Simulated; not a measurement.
# Ta4Eu8Co4, r2SCAN: a self-consistent calculation at fixed positions

Program: an electronic-structure code (development build), plane waves with its own PAW datasets. The cell is a known structure type with other elements put in, at an estimated volume. It was generated, and needn't be a real material.

## Input

Lengths are in Å, energies in eV and positions fractional. Keys for the starting density, mixing and convergence are left out.

```yaml
crystal:
  lattice:
    - [8.136254, 0.0, 0.0]
    - [0.0, 6.252492, 0.0]
    - [-3.506072, 0.0, 6.944149]
  atoms:
    - { symbol: Ta, position: [0.4904, 0.4846, 0.1994] }
    - { symbol: Ta, position: [0.5096, 0.9846, 0.3006] }
    - { symbol: Ta, position: [0.5096, 0.5154, 0.8006] }
    - { symbol: Ta, position: [0.4904, 0.0154, 0.6994] }
    - { symbol: Eu, position: [0.1804, 0.7501, 0.091] }
    - { symbol: Eu, position: [0.8196, 0.2501, 0.409] }
    - { symbol: Eu, position: [0.8196, 0.2499, 0.909] }
    - { symbol: Eu, position: [0.1804, 0.7499, 0.591] }
    - { symbol: Eu, position: [0.7276, 0.7431, 0.6378] }
    - { symbol: Eu, position: [0.2724, 0.2431, 0.8622] }
    - { symbol: Eu, position: [0.2724, 0.2569, 0.3622] }
    - { symbol: Eu, position: [0.7276, 0.7569, 0.1378] }
    - { symbol: Co, position: [0.3985, 0.6526, 0.4442] }
    - { symbol: Co, position: [0.6015, 0.1526, 0.0558] }
    - { symbol: Co, position: [0.6015, 0.3474, 0.5558] }
    - { symbol: Co, position: [0.3985, 0.8474, 0.9442] }
kpoints:
  mp_grid: { grid: [3, 3, 3], shift: [0.5, 0.5, 0.0] }
magnetization:
  spin_polarized: false
scf:
  occupations: { method: fermi_dirac }
  lower_state_search: standard
hamiltonian:
  pseudopotentials: { kind: paw }
  xc: r2scan
basis:
  ecutwfc: 500
```

## Result

- Free energy: -130478.2748 eV per cell, -8154.8922 eV per atom (its zero depends on the PAW datasets)
- Energy extrapolated to zero smearing: -130477.7786 eV per cell
- Valence electrons: 256
- k-points at the start of the run: 10
- Spin: not polarised

Electrons near each atom are the smooth valence density's integral over a sphere (radii in Å: Ta 1.40, Eu 1.40, Co 1.39). The spheres may overlap, only waves up to 11 Å⁻¹ are summed, and the values aren't ionic charges.

| Atom | Electrons |
|---|---|
| Ta 1 | 11.45 |
| Ta 2 | 11.45 |
| Ta 3 | 11.45 |
| Ta 4 | 11.45 |
| Eu 5 | 15.03 |
| Eu 6 | 15.03 |
| Eu 7 | 15.03 |
| Eu 8 | 15.03 |
| Eu 9 | 15.09 |
| Eu 10 | 15.09 |
| Eu 11 | 15.09 |
| Eu 12 | 15.09 |
| Co 13 | 17.31 |
| Co 14 | 17.31 |
| Co 15 | 17.31 |
| Co 16 | 17.31 |

Long-wave Fourier components of the smooth valence density, as its integral over the cell times exp(-iG·r), in electrons:

| h k l | d, Å | Re | Im |
|---|---|---|---|
| 1 0 0 | 7.263 | -80.8 | 0.00 |
| 1 1 0 | 4.739 | 24.7 | 0.00 |
| 1 -1 0 | 4.739 | -24.7 | 0.00 |
| 0 1 1 | 4.646 | 21.7 | 0.00 |
| 0 1 -1 | 4.646 | 21.7 | 0.00 |
| 1 1 -1 | 4.593 | -25.0 | 0.00 |
| 1 -1 -1 | 4.593 | -25.0 | 0.00 |
| 1 0 -2 | 3.888 | -25.7 | 0.00 |
| 2 0 0 | 3.631 | -24.4 | 0.00 |
| 0 0 2 | 3.472 | 27.5 | 0.00 |
| 1 1 1 | 3.468 | -4.54 | 0.00 |
| 1 -1 1 | 3.468 | -4.54 | 0.00 |
| 2 1 -1 | 3.402 | 12.0 | 0.00 |
| 2 -1 -1 | 3.402 | 12.0 | 0.00 |

This state isn't known to be the ground state.
